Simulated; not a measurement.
# Al2H8Na2, BLYP: a self-consistent calculation at fixed positions

Program: an electronic-structure code (development build), plane waves with its own PAW datasets. The cell is strained, with displaced atoms. It was generated, and needn't be a real material.

## Input

Lengths are in Å, energies in eV and positions fractional. Keys for the starting density, mixing and convergence are left out.

```yaml
crystal:
  lattice:
    - [0.215959, 5.10454, -0.060778]
    - [4.872194, 0.215959, -0.078429]
    - [2.63269, 2.72892, -5.899845]
  atoms:
    - { symbol: Al, position: [0.539207, 0.495809, 0.01273] }
    - { symbol: Al, position: [0.255852, 0.773631, 0.474492] }
    - { symbol: H, position: [0.347712, 0.918357, 0.649771] }
    - { symbol: H, position: [0.639159, 0.236561, 0.149196] }
    - { symbol: H, position: [0.032408, 0.443319, 0.681266] }
    - { symbol: H, position: [0.198553, 0.611154, 0.132508] }
    - { symbol: H, position: [0.448617, 0.356821, 0.844996] }
    - { symbol: H, position: [0.091419, 0.961403, 0.332509] }
    - { symbol: H, position: [0.705079, 0.811913, 0.853098] }
    - { symbol: H, position: [0.560552, 0.747499, 0.319687] }
    - { symbol: Na, position: [0.989339, 0.011515, 0.970435] }
    - { symbol: Na, position: [0.759736, 0.281225, 0.502628] }
kpoints:
  mp_grid: { grid: [4, 4, 3], shift: [0.5, 0.5, 0.0] }
magnetization:
  spin_polarized: false
scf:
  occupations: { method: fermi_dirac, width: 0.0222 }
  lower_state_search: "off"
hamiltonian:
  pseudopotentials: { kind: paw }
  xc: blyp
basis:
  ecutwfc: 420
```

## Result

- Free energy: -4188.8304 eV per cell, -349.0692 eV per atom (its zero depends on the PAW datasets)
- Energy extrapolated to zero smearing: -4188.8304 eV per cell
- Valence electrons: 32
- k-points at the start of the run: 24
- Spin: not polarised

Electrons near each atom are the smooth valence density's integral over a sphere (radii in Å: Al 1.40, H 0.66, Na 1.40). The spheres may overlap, only waves up to 11 Å⁻¹ are summed, and the values aren't ionic charges.

| Atom | Electrons |
|---|---|
| Al 1 | 2.55 |
| Al 2 | 2.45 |
| H 3 | 0.65 |
| H 4 | 0.78 |
| H 5 | 0.69 |
| H 6 | 0.69 |
| H 7 | 0.67 |
| H 8 | 0.74 |
| H 9 | 0.74 |
| H 10 | 0.75 |
| Na 11 | 8.24 |
| Na 12 | 8.17 |

Long-wave Fourier components of the smooth valence density, as the integral over the cell of the density times exp(-iG·r), in electrons:

| h k l | d, Å | Re | Im |
|---|---|---|---|
| 0 0 1 | 5.827 | 0.41 | 1.28 |
| 1 0 1 | 4.701 | 4.44 | -3.20 |
| 1 0 0 | 4.627 | 5.42 | 6.26 |
| 0 1 1 | 4.532 | 7.23 | 5.60 |
| 0 1 0 | 4.437 | 4.87 | -5.54 |
| 1 1 1 | 3.675 | 0.67 | 3.03 |
| 1 -1 0 | 3.372 | -0.64 | 0.03 |
| 1 1 2 | 3.163 | 14.6 | 0.55 |
| 1 0 2 | 3.121 | 5.26 | 8.52 |
| 0 1 2 | 3.079 | 3.28 | -3.32 |
| 1 1 0 | 3.056 | 14.1 | -1.73 |
| 1 0 -1 | 3.056 | 5.05 | -6.01 |
| 0 1 -1 | 2.991 | 5.56 | 4.30 |
| 1 -1 -1 | 2.926 | 14.1 | 0.47 |

This state isn't known to be the ground state.
